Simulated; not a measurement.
# Ni2Te2, HSE06: a self-consistent calculation at fixed positions

Program: an electronic-structure code (development build), plane waves with its own PAW datasets. The cell is a known structure type with other elements put in, then strained and with its atoms displaced. It was generated, and needn't be a real material.

## Input

Lengths are in Å, energies in eV and positions fractional. Keys for the starting density, mixing and convergence are left out.

```yaml
crystal:
  lattice:
    - [2.125969, 3.561974, -0.05268]
    - [-1.989535, 3.483204, 0.036214]
    - [-0.121432, -0.012986, 5.499168]
  atoms:
    - { symbol: Ni, position: [0.951783, 0.025699, 0.000782], spin: 2.0 }
    - { symbol: Ni, position: [0.966244, 0.019123, 0.470043], spin: -2.0 }
    - { symbol: Te, position: [0.343287, 0.350453, 0.312125] }
    - { symbol: Te, position: [0.635937, 0.686631, 0.783618] }
kpoints:
  mp_grid: { grid: [5, 5, 4], shift: [0, 0, 0] }
magnetization:
  spin_polarized: true
scf:
  occupations: { method: fermi_dirac }
hamiltonian:
  pseudopotentials: { kind: paw }
  xc: hse06
basis:
  ecutwfc: 420
```

## Result

- Free energy: -25644.8370 eV per cell, -6411.2093 eV per atom (its zero depends on the PAW datasets)
- Energy extrapolated to zero smearing: -25644.8231 eV per cell
- Valence electrons: 68
- k-points at the start of the run: 51
- Spin: collinear
- Total spin moment of the cell: about 0.1 μB

Electrons near each atom are the smooth valence density's integral over a sphere (radii in Å: Ni 1.38, Te 1.40). The spheres may overlap, only waves up to 11 Å⁻¹ are summed, and the values aren't ionic charges. The spin moments are the program's own, from other spheres that don't overlap.

| Atom | Electrons | Spin moment, μB |
|---|---|---|
| Ni 1 | 17.40 | 1.23 |
| Ni 2 | 17.66 | -1.03 |
| Te 3 | 14.24 | -0.02 |
| Te 4 | 14.17 | -0.01 |

Long-wave Fourier components of the smooth valence density, as its integral over the cell times exp(-iG·r), in electrons:

| h k l | d, Å | Re | Im |
|---|---|---|---|
| 0 0 1 | 5.495 | -2.00 | -2.45 |
| 1 0 0 | 3.611 | 15.2 | 6.62 |
| 1 1 0 | 3.521 | 20.5 | 3.83 |
| 0 1 0 | 3.492 | 18.3 | -2.86 |
| 1 0 -1 | 3.075 | 14.4 | 9.64 |
| 0 1 1 | 2.995 | -14.3 | 3.04 |
| 1 1 -1 | 2.969 | -16.0 | -0.74 |
| 1 0 1 | 2.964 | -12.9 | 1.87 |
| 1 1 1 | 2.960 | 16.9 | -7.97 |
| 0 1 -1 | 2.901 | 16.7 | 5.01 |
| 0 0 2 | 2.748 | 11.0 | 14.4 |
| 1 0 -2 | 2.230 | 27.0 | 5.43 |
| 0 1 2 | 2.197 | 28.5 | -4.65 |
| 1 1 -2 | 2.170 | 28.0 | 2.31 |

This state isn't known to be the ground state.
